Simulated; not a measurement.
# Ag2O2Ni, PBE with spin-orbit coupling: a self-consistent calculation at fixed positions

Program: an electronic-structure code (development build), plane waves with its own PAW datasets. The cell matches entry 1528977 of the Crystallography Open Database, at 0.981 times its volume per atom.

## Input

Lengths are in Å, energies in eV and positions fractional. Keys for the starting density, mixing and convergence are left out.

```yaml
crystal:
  lattice:
    - [2.896175, 0.0, 0.0]
    - [-1.448087, 2.508163, 0.0]
    - [-1.448087, 0.836054, 7.979081]
  atoms:
    - { symbol: Ag, position: [0.2137, 0.7863, 0.6411] }
    - { symbol: Ag, position: [0.7863, 0.2137, 0.3589] }
    - { symbol: O, position: [0.3762, 0.6238, 0.1286] }
    - { symbol: O, position: [0.6238, 0.3762, 0.8714] }
    - { symbol: Ni, position: [0.0, 0.0, 0.0], spin: 2, spin_axis: [0.55286, -0.29462, 0.77945] }
kpoints:
  mp_grid: { grid: [7, 7, 3], shift: [0.5, 0.5, 0.0] }
magnetization:
  noncollinear: true
  spin_orbit: true
scf:
  occupations: { method: fermi_dirac, width: 0.0286 }
hamiltonian:
  pseudopotentials: { kind: paw_fr }
  xc: pbe
basis:
  ecutwfc: 420
```

## Result

- Free energy: -22157.6932 eV per cell, -4431.5386 eV per atom (its zero depends on the PAW datasets)
- Energy extrapolated to zero smearing: -22157.6902 eV per cell
- Valence electrons: 68
- k-points at the start of the run: 74
- Spin: spinor wavefunctions
- Total spin moment of the cell: about (0.7, -0.4, -0.1) μB

Electrons near each atom are the smooth valence density's integral over a sphere (radii in Å: Ag 1.40, O 0.95, Ni 1.38). The spheres may overlap, only waves up to 11 Å⁻¹ are summed, and the values aren't ionic charges. The spin moments are the program's own, under a smooth weight round each atom that overlaps its neighbours', so an atom can show some of a neighbour's spin and they needn't add up to the total.

| Atom | Electrons | Spin moment (x, y, z), μB |
|---|---|---|
| Ag 1 | 18.09 | 0.01, 0.00, 0.00 |
| Ag 2 | 18.09 | 0.01, 0.00, 0.00 |
| O 3 | 5.62 | 0.11, -0.06, -0.01 |
| O 4 | 5.62 | 0.11, -0.06, -0.01 |
| Ni 5 | 18.39 | 0.58, -0.33, -0.07 |

Long-wave Fourier components of the smooth valence density, as its integral over the cell times exp(-iG·r), in electrons:

| h k l | d, Å | Re | Im |
|---|---|---|---|
| 0 0 1 | 7.979 | 2.57 | 0.00 |
| 0 0 2 | 3.990 | 8.72 | 0.00 |
| 0 0 3 | 2.660 | 26.8 | 0.00 |
| 0 1 0 | 2.494 | 11.7 | 0.00 |
| 1 0 0 | 2.494 | 11.7 | 0.00 |
| 1 -1 -1 | 2.494 | 11.7 | 0.00 |
| 0 1 1 | 2.455 | -6.88 | 0.00 |
| 1 0 -1 | 2.455 | -6.88 | 0.00 |
| 1 -1 0 | 2.455 | -6.89 | 0.00 |
| 0 1 -1 | 2.313 | 16.7 | 0.00 |
| 1 0 1 | 2.313 | 16.7 | 0.00 |
| 1 -1 -2 | 2.313 | 16.7 | 0.00 |
| 0 1 2 | 2.222 | 33.7 | 0.00 |
| 1 0 -2 | 2.222 | 33.7 | 0.00 |

This state isn't known to be the ground state.
